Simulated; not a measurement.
# Ni2CeCl6, PBE +U: a self-consistent calculation at fixed positions

Program: an electronic-structure code (development build), plane waves with its own PAW datasets. The cell matches entry 7121821 of the Crystallography Open Database, at 0.976 times its volume per atom.

## Input

Lengths are in Å, energies in eV and positions fractional. Keys for the starting density, mixing and convergence are left out.

```yaml
crystal:
  lattice:
    - [0.0, 5.02985121, 5.02985121]
    - [5.02985121, 0.0, 5.02985121]
    - [5.02985121, 5.02985121, 0.0]
  atoms:
    - { symbol: Ni, position: [0.25, 0.25, 0.25], spin: 2.0 }
    - { symbol: Ni, position: [0.75, 0.75, 0.75], spin: -2.0 }
    - { symbol: Ce, position: [0.5, 0.5, 0.5], spin: 1.0 }
    - { symbol: Cl, position: [0.2863, 0.7137, 0.2863] }
    - { symbol: Cl, position: [0.2863, 0.7137, 0.7137] }
    - { symbol: Cl, position: [0.7137, 0.2863, 0.7137] }
    - { symbol: Cl, position: [0.7137, 0.2863, 0.2863] }
    - { symbol: Cl, position: [0.2863, 0.2863, 0.7137] }
    - { symbol: Cl, position: [0.7137, 0.7137, 0.2863] }
kpoints:
  mp_grid: { grid: [3, 3, 3], shift: [0.0, 0.0, 0.0] }
magnetization:
  spin_polarized: true
scf:
  occupations: { method: methfessel_paxton, width: 0.1362 }
hamiltonian:
  pseudopotentials: { kind: paw }
  xc: pbe
  hubbard:
    projectors: all-electron-ortho-atomic
    sites: [{ species: Ce, l: f, u_eff: 6.83 }]
basis:
  ecutwfc: 420
```

## Result

- Free energy: -24720.1313 eV per cell, -2746.6813 eV per atom (its zero depends on the PAW datasets)
- Energy extrapolated to zero smearing: -24720.1156 eV per cell
- Valence electrons: 90
- k-points at the start of the run: 14 (the crystal's symmetry wasn't imposed)
- Spin: collinear
- Total spin moment of the cell: about 0.0 μB

Electrons near each atom are the smooth valence density's integral over a sphere (radii in Å: Ni 1.38, Ce 1.40, Cl 1.28). The spheres may overlap, only waves up to 11 Å⁻¹ are summed, and the values aren't ionic charges. The spin moments are the program's own, from other spheres that don't overlap.

| Atom | Electrons | Spin moment, μB |
|---|---|---|
| Ni 1 | 16.60 | 1.03 |
| Ni 2 | 16.60 | -1.03 |
| Ce 3 | 11.25 | 0.00 |
| Cl 4 | 6.54 | 0.00 |
| Cl 5 | 6.54 | 0.00 |
| Cl 6 | 6.54 | 0.00 |
| Cl 7 | 6.54 | 0.00 |
| Cl 8 | 6.54 | 0.00 |
| Cl 9 | 6.54 | 0.00 |

Eigenvalues of the Hubbard occupation matrices (spin up; spin down):

- Ce 3 4f: 0.00 0.04 0.04 0.04 0.14 0.14 0.14; 0.00 0.04 0.04 0.04 0.14 0.14 0.14

Long-wave Fourier components of the smooth valence density, as its integral over the cell times exp(-iG·r), in electrons:

| h k l | d, Å | Re | Im |
|---|---|---|---|
| 0 0 1 | 5.808 | -16.9 | 0.00 |
| 0 1 0 | 5.808 | -16.9 | 0.00 |
| 1 0 0 | 5.808 | -16.9 | 0.00 |
| 1 1 1 | 5.808 | -16.9 | 0.00 |
| 0 1 1 | 5.030 | -11.0 | 0.00 |
| 1 0 1 | 5.030 | -11.0 | 0.00 |
| 1 1 0 | 5.030 | -11.0 | 0.00 |
| 0 1 -1 | 3.557 | 28.0 | 0.00 |
| 1 0 -1 | 3.557 | 28.0 | 0.00 |
| 1 1 2 | 3.557 | 28.0 | 0.00 |
| 1 2 1 | 3.557 | 28.0 | 0.00 |
| 1 -1 0 | 3.557 | 28.0 | 0.00 |
| 2 1 1 | 3.557 | 28.0 | 0.00 |
| 0 1 2 | 3.033 | -3.40 | 0.00 |

This state isn't known to be the ground state. An open f shell has many self-consistent states, and a run often ends in a higher one.
